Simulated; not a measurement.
# Ag5Sr, a composed functional: a self-consistent calculation at fixed positions

Program: an electronic-structure code (development build), plane waves with its own PAW datasets. The cell is a known structure type with other elements put in, at an estimated volume. It was generated, and needn't be a real material.

## Input

Lengths are in Å, energies in eV and positions fractional. Keys for the starting density, mixing and convergence are left out.

```yaml
crystal:
  lattice:
    - [0.0, 4.033088, 4.033088]
    - [4.033088, 0.0, 4.033088]
    - [4.033088, 4.033088, 0.0]
  atoms:
    - { symbol: Ag, position: [0.25, 0.25, 0.25] }
    - { symbol: Sr, position: [0.0, 0.0, 0.0] }
    - { symbol: Ag, position: [0.625, 0.625, 0.625] }
    - { symbol: Ag, position: [0.125, 0.625, 0.625] }
    - { symbol: Ag, position: [0.625, 0.625, 0.125] }
    - { symbol: Ag, position: [0.625, 0.125, 0.625] }
kpoints:
  mp_grid: { grid: [2, 2, 2], shift: [0, 0, 0] }
magnetization:
  spin_polarized: false
scf:
  occupations: { method: fermi_dirac }
hamiltonian:
  pseudopotentials: { kind: paw }
  xc:
    exchange: hjs_pbesol
    correlation: pbesol
    exx: { coeff: 0.154, omega: 0.209 }
basis:
  ecutwfc: 420
```

## Result

The hybrid ran on the mesh above. Its free energy and density were then corrected to a 4×4×4 mesh, by adding the change that a PBEsol run showed between the two meshes.

- Free energy: -41181.6398 eV per cell, -6863.6066 eV per atom (its zero depends on the PAW datasets)
- Valence electrons: 105
- k-points at the start of the run: 3
- Spin: not polarised

Electrons near each atom are the smooth valence density's integral over a sphere (radii in Å: Ag 1.40, Sr 1.40). The spheres may overlap, only waves up to 11 Å⁻¹ are summed, and the values aren't ionic charges.

| Atom | Electrons |
|---|---|
| Ag 1 | 17.89 |
| Sr 2 | 8.00 |
| Ag 3 | 18.07 |
| Ag 4 | 18.07 |
| Ag 5 | 18.07 |
| Ag 6 | 18.07 |

Long-wave Fourier components of the smooth valence density, as the integral over the cell of the density times exp(-iG·r), in electrons:

| h k l | d, Å | Re | Im |
|---|---|---|---|
| 0 0 1 | 4.657 | -15.6 | 6.57 |
| 0 1 0 | 4.657 | -15.6 | 6.57 |
| 1 0 0 | 4.657 | -15.6 | 6.57 |
| 1 1 1 | 4.657 | -15.6 | -6.57 |
| 0 1 1 | 4.033 | -8.91 | 0.00 |
| 1 0 1 | 4.033 | -8.91 | 0.00 |
| 1 1 0 | 4.033 | -8.91 | 0.00 |
| 0 1 -1 | 2.852 | 16.5 | 0.00 |
| 1 0 -1 | 2.852 | 16.5 | 0.00 |
| 1 1 2 | 2.852 | 16.5 | 0.00 |
| 1 -1 0 | 2.852 | 16.5 | 0.00 |
| 1 2 1 | 2.852 | 16.5 | 0.00 |
| 2 1 1 | 2.852 | 16.5 | 0.00 |
| 0 1 2 | 2.432 | 18.3 | 25.4 |

This state isn't known to be the ground state.
